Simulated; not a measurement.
# FeCl6Rb2Be, PBE: a self-consistent calculation at fixed positions

Program: an electronic-structure code (development build), plane waves with its own PAW datasets. The cell is a known structure type with other elements put in, then strained and with its atoms displaced. It was generated, and needn't be a real material.

## Input

Lengths are in Å, energies in eV and positions fractional. Keys for the starting density, mixing and convergence are left out.

```yaml
crystal:
  lattice:
    - [-0.049506, 4.711056, 4.730738]
    - [4.676449, -0.130076, 4.811308]
    - [4.668056, 4.783234, -0.121683]
  atoms:
    - { symbol: Fe, position: [0.998353, 0.992104, 0.046817] }
    - { symbol: Cl, position: [0.747069, 0.229063, 0.275952] }
    - { symbol: Cl, position: [0.216149, 0.7545, 0.287619] }
    - { symbol: Cl, position: [0.230331, 0.763346, 0.789331] }
    - { symbol: Cl, position: [0.795009, 0.234824, 0.760624] }
    - { symbol: Cl, position: [0.219706, 0.216462, 0.757365] }
    - { symbol: Cl, position: [0.74377, 0.796564, 0.215903] }
    - { symbol: Rb, position: [0.281878, 0.209381, 0.232354] }
    - { symbol: Rb, position: [0.755959, 0.72672, 0.775575] }
    - { symbol: Be, position: [0.488722, 0.494444, 0.523711] }
kpoints:
  mp_grid: { grid: [4, 3, 3], shift: [0.5, 0.0, 0.5] }
magnetization:
  spin_polarized: false
scf:
  occupations: { method: fermi_dirac }
  lower_state_search: "off"
hamiltonian:
  pseudopotentials: { kind: paw }
  xc: pbe
basis:
  ecutwfc: 420
```

## Result

- Free energy: -17594.5482 eV per cell, -1759.4548 eV per atom (its zero depends on the PAW datasets)
- Energy extrapolated to zero smearing: -17594.4659 eV per cell
- Valence electrons: 78
- k-points at the start of the run: 18
- Spin: not polarised

Electrons near each atom are the smooth valence density's integral over a sphere (radii in Å: Fe 1.40, Cl 1.28, Rb 1.40, Be 1.31). The spheres may overlap, only waves up to 11 Å⁻¹ are summed, and the values aren't ionic charges.

| Atom | Electrons |
|---|---|
| Fe 1 | 16.21 |
| Cl 2 | 6.31 |
| Cl 3 | 6.30 |
| Cl 4 | 6.27 |
| Cl 5 | 6.25 |
| Cl 6 | 6.30 |
| Cl 7 | 6.31 |
| Rb 8 | 7.48 |
| Rb 9 | 7.47 |
| Be 10 | 1.10 |

Long-wave Fourier components of the smooth valence density, as its integral over the cell times exp(-iG·r), in electrons:

| h k l | d, Å | Re | Im |
|---|---|---|---|
| 0 1 0 | 5.600 | 18.7 | 0.74 |
| 0 0 1 | 5.587 | 15.4 | -3.78 |
| 1 0 0 | 5.480 | 16.2 | 0.26 |
| 1 1 1 | 5.404 | 15.6 | -3.21 |
| 1 1 0 | 4.829 | 13.1 | 0.14 |
| 1 0 1 | 4.809 | 12.3 | 0.55 |
| 0 1 1 | 4.697 | 12.6 | -4.47 |
| 0 1 -1 | 3.481 | 13.7 | 7.79 |
| 1 0 -1 | 3.382 | 13.1 | 1.30 |
| 1 -1 0 | 3.381 | 13.6 | -2.06 |
| 1 2 1 | 3.352 | 14.1 | -0.94 |
| 1 1 2 | 3.339 | 12.5 | 0.94 |
| 2 1 1 | 3.338 | 14.6 | -4.24 |
| 1 1 -1 | 2.941 | 4.10 | 3.45 |

This state isn't known to be the ground state.
